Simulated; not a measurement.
# K4HgP2, PBE: a self-consistent calculation at fixed positions

Program: an electronic-structure code (development build), plane waves with its own PAW datasets. The cell is disordered. It was generated, and needn't be a real material.

## Input

Lengths are in Å, energies in eV and positions fractional. Keys for the starting density, mixing and convergence are left out.

```yaml
crystal:
  lattice:
    - [6.066699, 0.34509, 0.299902]
    - [-0.43411, 7.030088, -0.022478]
    - [-0.479006, 0.75911, 6.206205]
  atoms:
    - { symbol: K, position: [0.704663, 0.379204, 0.113466] }
    - { symbol: K, position: [0.443535, 0.103117, 0.586723] }
    - { symbol: Hg, position: [0.801924, 0.459248, 0.607724] }
    - { symbol: P, position: [0.833527, 0.001808, 0.902777] }
    - { symbol: P, position: [0.371833, 0.03379, 0.091441] }
    - { symbol: K, position: [0.201464, 0.658916, 0.905938] }
    - { symbol: K, position: [0.950067, 0.878489, 0.378239] }
kpoints:
  mp_grid: { grid: [3, 3, 3], shift: [0.5, 0.5, 0.5] }
magnetization:
  spin_polarized: false
scf:
  occupations: { method: fermi_dirac }
  lower_state_search: "off"
hamiltonian:
  pseudopotentials: { kind: paw }
  xc: pbe
basis:
  ecutwfc: 420
```

## Result

- Free energy: -21475.4747 eV per cell, -3067.9250 eV per atom (its zero depends on the PAW datasets)
- Energy extrapolated to zero smearing: -21475.4245 eV per cell
- Valence electrons: 66
- k-points at the start of the run: 14
- Spin: not polarised

Electrons near each atom are the smooth valence density's integral over a sphere (radii in Å: K 1.40, Hg 1.40, P 1.39). The spheres may overlap, only waves up to 11 Å⁻¹ are summed, and the values aren't ionic charges.

| Atom | Electrons |
|---|---|
| K 1 | 7.86 |
| K 2 | 7.87 |
| Hg 3 | 18.54 |
| P 4 | 4.06 |
| P 5 | 4.08 |
| K 6 | 7.84 |
| K 7 | 7.86 |

Long-wave Fourier components of the smooth valence density, as its integral over the cell times exp(-iG·r), in electrons:

| h k l | d, Å | Re | Im |
|---|---|---|---|
| 0 1 0 | 6.991 | -6.90 | -3.72 |
| 0 0 1 | 6.222 | -6.83 | 9.21 |
| 1 0 0 | 6.083 | 5.06 | 17.1 |
| 0 1 1 | 4.959 | 4.77 | -5.44 |
| 1 -1 0 | 4.594 | -16.0 | -26.2 |
| 1 1 0 | 4.583 | 4.45 | -5.52 |
| 1 0 -1 | 4.394 | -1.20 | -11.6 |
| 0 1 -1 | 4.389 | 1.57 | 12.7 |
| 1 0 1 | 4.307 | -5.71 | -11.1 |
| 1 -1 -1 | 3.877 | -3.27 | 23.7 |
| 1 1 1 | 3.810 | 15.3 | 3.47 |
| 1 1 -1 | 3.581 | 4.66 | 12.9 |
| 1 -1 1 | 3.538 | -0.07 | 2.51 |
| 0 2 0 | 3.495 | 16.2 | 6.57 |

This state isn't known to be the ground state.
